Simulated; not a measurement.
# Se2LiRb, PBE: a self-consistent calculation at fixed positions

Program: an electronic-structure code (development build), plane waves with its own PAW datasets. The cell is a known structure type with other elements put in, then strained and with its atoms displaced. It was generated, and needn't be a real material.

## Input

Lengths are in Å, energies in eV and positions fractional. Keys for the starting density, mixing and convergence are left out.

```yaml
crystal:
  lattice:
    - [4.087258, 0.181054, 0.158581]
    - [-1.886831, 3.4228, -0.042186]
    - [0.19547, -2.261161, 7.685977]
  atoms:
    - { symbol: Se, position: [0.180701, 0.443966, 0.663782] }
    - { symbol: Se, position: [0.829865, 0.569511, 0.284702] }
    - { symbol: Li, position: [0.465268, 0.001143, 0.519346] }
    - { symbol: Rb, position: [0.004465, 0.962627, 0.013943] }
kpoints:
  mp_grid: { grid: [5, 5, 3], shift: [0.5, 0.5, 0.0] }
magnetization:
  spin_polarized: false
scf:
  occupations: { method: fermi_dirac }
  lower_state_search: "off"
hamiltonian:
  pseudopotentials: { kind: paw }
  xc: pbe
basis:
  ecutwfc: 420
```

## Result

- Free energy: -14411.6277 eV per cell, -3602.9069 eV per atom (its zero depends on the PAW datasets)
- Energy extrapolated to zero smearing: -14411.5170 eV per cell
- Valence electrons: 44
- k-points at the start of the run: 38
- Spin: not polarised

Electrons near each atom are the smooth valence density's integral over a sphere (radii in Å: Se 1.40, Li 1.40, Rb 1.40). The spheres may overlap, only waves up to 11 Å⁻¹ are summed, and the values aren't ionic charges.

| Atom | Electrons |
|---|---|
| Se 1 | 14.82 |
| Se 2 | 14.81 |
| Li 3 | 2.69 |
| Rb 4 | 7.52 |

Long-wave Fourier components of the smooth valence density, as its integral over the cell times exp(-iG·r), in electrons:

| h k l | d, Å | Re | Im |
|---|---|---|---|
| 0 0 1 | 7.692 | -5.98 | -2.15 |
| 0 0 2 | 3.846 | -9.95 | -7.25 |
| 1 0 0 | 3.657 | 14.2 | -0.97 |
| 0 1 -1 | 3.455 | 2.37 | 1.35 |
| 1 0 -1 | 3.413 | -16.2 | 5.49 |
| 0 1 0 | 3.366 | -14.9 | 2.01 |
| 1 -1 0 | 3.328 | 0.96 | -1.71 |
| 1 -1 1 | 3.303 | -14.2 | -4.93 |
| 1 0 1 | 3.203 | 21.3 | 1.63 |
| 0 1 -2 | 2.973 | 24.4 | -5.18 |
| 1 -1 -1 | 2.854 | 25.3 | -3.14 |
| 0 1 1 | 2.812 | 16.4 | 2.53 |
| 1 -1 2 | 2.808 | 16.2 | 3.46 |
| 1 0 -2 | 2.765 | 7.59 | -2.34 |

This state isn't known to be the ground state.
